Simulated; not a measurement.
# Te2Au2Cs2, r2SCAN: a self-consistent calculation at fixed positions

Program: an electronic-structure code (development build), plane waves with its own PAW datasets. The cell is a known structure type with other elements put in, at an estimated volume. It was generated, and needn't be a real material.

## Input

Lengths are in Å, energies in eV and positions fractional. Keys for the starting density, mixing and convergence are left out.

```yaml
crystal:
  lattice:
    - [5.99707, 0.0, 0.0]
    - [0.0, 5.130243, 0.0]
    - [0.0, 0.0, 7.279126]
  atoms:
    - { symbol: Te, position: [0.25, 0.0, 0.2965] }
    - { symbol: Te, position: [0.75, 0.0, 0.7035] }
    - { symbol: Au, position: [0.0, 0.0, 0.0] }
    - { symbol: Au, position: [0.5, 0.0, 0.0] }
    - { symbol: Cs, position: [0.25, 0.5, 0.7073] }
    - { symbol: Cs, position: [0.75, 0.5, 0.2927] }
kpoints:
  mp_grid: { grid: [3, 4, 3], shift: [0.0, 0.5, 0.5] }
magnetization:
  spin_polarized: false
scf:
  occupations: { method: fermi_dirac }
  lower_state_search: "off"
hamiltonian:
  pseudopotentials: { kind: paw }
  xc: r2scan
basis:
  ecutwfc: 500
```

## Result

- Free energy: -51693.3815 eV per cell, -8615.5636 eV per atom (its zero depends on the PAW datasets)
- Energy extrapolated to zero smearing: -51693.3815 eV per cell
- Valence electrons: 88
- k-points at the start of the run: 8
- Spin: not polarised

Electrons near each atom are the smooth valence density's integral over a sphere (radii in Å: Te 1.40, Au 1.40, Cs 1.40). The spheres may overlap, only waves up to 11 Å⁻¹ are summed, and the values aren't ionic charges.

| Atom | Electrons |
|---|---|
| Te 1 | 14.20 |
| Te 2 | 14.20 |
| Au 3 | 17.90 |
| Au 4 | 17.90 |
| Cs 5 | 6.69 |
| Cs 6 | 6.69 |

Long-wave Fourier components of the smooth valence density, as its integral over the cell times exp(-iG·r), in electrons:

| h k l | d, Å | Re | Im |
|---|---|---|---|
| 0 0 1 | 7.279 | 22.7 | 0.00 |
| 0 1 0 | 5.130 | 46.3 | 0.00 |
| 1 0 1 | 4.628 | -13.7 | 0.00 |
| 1 0 -1 | 4.628 | 13.7 | 0.00 |
| 0 1 1 | 4.193 | 25.1 | 0.00 |
| 0 1 -1 | 4.193 | 25.1 | 0.00 |
| 0 0 2 | 3.640 | 1.63 | 0.00 |
| 1 1 1 | 3.437 | -27.3 | 0.00 |
| 1 1 -1 | 3.437 | 27.3 | 0.00 |
| 1 -1 1 | 3.437 | -27.3 | 0.00 |
| 1 -1 -1 | 3.437 | 27.3 | 0.00 |
| 1 0 2 | 3.111 | 7.58 | 0.00 |
| 1 0 -2 | 3.111 | -7.58 | 0.00 |
| 2 0 0 | 2.998 | -1.28 | 0.00 |

This state isn't known to be the ground state.
